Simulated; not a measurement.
# Ge4Ca2Rb4, PBEsol: a self-consistent calculation at fixed positions

Program: an electronic-structure code (development build), plane waves with its own PAW datasets. The cell is a known structure type with other elements put in, then strained and with its atoms displaced. It was generated, and needn't be a real material.

## Input

Lengths are in Å, energies in eV and positions fractional. Keys for the starting density, mixing and convergence are left out.

```yaml
crystal:
  lattice:
    - [5.275087, -0.04133, -0.051719]
    - [-0.04133, 5.264754, -0.07466]
    - [-0.127625, -0.184236, 12.020867]
  atoms:
    - { symbol: Ge, position: [0.262195, 0.302501, 0.389907] }
    - { symbol: Ge, position: [0.76278, 0.791967, 0.632234] }
    - { symbol: Ca, position: [0.249402, 0.276805, 0.749377] }
    - { symbol: Ca, position: [0.708319, 0.691425, 0.252118] }
    - { symbol: Rb, position: [0.263883, 0.2534, 0.09717] }
    - { symbol: Rb, position: [0.808469, 0.696202, 0.895652] }
    - { symbol: Ge, position: [0.772879, 0.269037, 0.001375] }
    - { symbol: Ge, position: [0.260799, 0.691348, 0.982998] }
    - { symbol: Rb, position: [0.733831, 0.239173, 0.515318] }
    - { symbol: Rb, position: [0.253675, 0.756662, 0.508149] }
kpoints:
  mp_grid: { grid: [4, 4, 2], shift: [0.5, 0.5, 0.5] }
magnetization:
  spin_polarized: false
scf:
  occupations: { method: fermi_dirac }
  lower_state_search: "off"
hamiltonian:
  pseudopotentials: { kind: paw }
  xc: pbesol
basis:
  ecutwfc: 420
```

## Result

- Free energy: -33461.1672 eV per cell, -3346.1167 eV per atom (its zero depends on the PAW datasets)
- Energy extrapolated to zero smearing: -33460.9719 eV per cell
- Valence electrons: 112
- k-points at the start of the run: 16
- Spin: not polarised

Electrons near each atom are the smooth valence density's integral over a sphere (radii in Å: Ge 1.40, Ca 1.40, Rb 1.40). The spheres may overlap, only waves up to 11 Å⁻¹ are summed, and the values aren't ionic charges.

| Atom | Electrons |
|---|---|
| Ge 1 | 12.71 |
| Ge 2 | 12.71 |
| Ca 3 | 8.24 |
| Ca 4 | 8.23 |
| Rb 5 | 7.62 |
| Rb 6 | 7.71 |
| Ge 7 | 12.68 |
| Ge 8 | 12.71 |
| Rb 9 | 7.59 |
| Rb 10 | 7.59 |

Long-wave Fourier components of the smooth valence density, as its integral over the cell times exp(-iG·r), in electrons:

| h k l | d, Å | Re | Im |
|---|---|---|---|
| 0 0 1 | 12.015 | 4.12 | 4.28 |
| 0 0 2 | 6.008 | 28.1 | 0.55 |
| 1 0 0 | 5.274 | -0.02 | -0.86 |
| 0 1 0 | 5.263 | -12.4 | -1.32 |
| 0 1 -1 | 4.874 | 2.56 | -5.12 |
| 1 0 -1 | 4.866 | 11.2 | -4.23 |
| 1 0 1 | 4.793 | -4.84 | 5.39 |
| 0 1 1 | 4.769 | -17.1 | 4.30 |
| 0 1 -2 | 4.018 | -10.3 | 5.22 |
| 0 0 3 | 4.005 | 21.8 | 2.34 |
| 1 0 -2 | 4.005 | -12.6 | -3.84 |
| 1 0 2 | 3.923 | 16.6 | -2.86 |
| 0 1 2 | 3.901 | 5.23 | -13.0 |
| 1 -1 0 | 3.756 | 12.0 | 5.94 |

This state isn't known to be the ground state.
